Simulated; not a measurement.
# O2Rh, r2SCAN: a self-consistent calculation at fixed positions

Program: an electronic-structure code (development build), plane waves with its own PAW datasets. The cell is a crystal's, with a point defect. It was generated, and needn't be a real material.

## Input

Lengths are in Å, energies in eV and positions fractional. Keys for the starting density, mixing and convergence are left out.

```yaml
crystal:
  lattice:
    - [3.171235, -0.007724, -0.001676]
    - [-1.592306, 2.746777, -0.001112]
    - [0.001658, -1.832369, 5.293793]
  atoms:
    - { symbol: O, position: [0.236788, 0.521011, 0.733552] }
    - { symbol: O, position: [0.801006, 0.591821, 0.3197] }
    - { symbol: Rh, position: [0.433082, 0.057781, 0.498097] }
kpoints:
  mp_grid: { grid: [7, 7, 4], shift: [0.5, 0.0, 0.0] }
magnetization:
  spin_polarized: false
scf:
  occupations: { method: cold, width: 0.0812 }
  lower_state_search: "off"
hamiltonian:
  pseudopotentials: { kind: paw }
  xc: r2scan
basis:
  ecutwfc: 500
```

## Result

- Free energy: -7547.9790 eV per cell, -2515.9930 eV per atom (its zero depends on the PAW datasets)
- Energy extrapolated to zero smearing: -7547.9811 eV per cell
- Valence electrons: 29
- k-points at the start of the run: 99
- Spin: not polarised

Electrons near each atom are the smooth valence density's integral over a sphere (radii in Å: O 0.95, Rh 1.40). The spheres may overlap, only waves up to 11 Å⁻¹ are summed, and the values aren't ionic charges.

| Atom | Electrons |
|---|---|
| O 1 | 5.45 |
| O 2 | 5.62 |
| Rh 3 | 16.37 |

Long-wave Fourier components of the smooth valence density, as its integral over the cell times exp(-iG·r), in electrons:

| h k l | d, Å | Re | Im |
|---|---|---|---|
| 0 0 1 | 5.293 | -17.0 | 0.35 |
| 1 -1 0 | 2.711 | -6.62 | -6.74 |
| 0 1 -1 | 2.704 | -8.57 | 3.42 |
| 1 0 0 | 2.699 | -7.14 | -4.07 |
| 0 0 2 | 2.646 | 3.01 | 2.47 |
| 1 -1 1 | 2.599 | -1.22 | 6.09 |
| 0 1 0 | 2.591 | 1.46 | -0.63 |
| 1 0 -1 | 2.591 | 0.63 | 3.34 |
| 1 -1 -1 | 2.261 | 11.8 | 8.09 |
| 0 1 -2 | 2.258 | 13.8 | -3.11 |
| 1 0 1 | 2.253 | 13.0 | 1.58 |
| 1 -1 2 | 2.079 | -1.76 | -5.41 |
| 1 0 -2 | 2.076 | -4.51 | -2.36 |
| 0 1 1 | 2.074 | -4.12 | 1.01 |

This state isn't known to be the ground state.
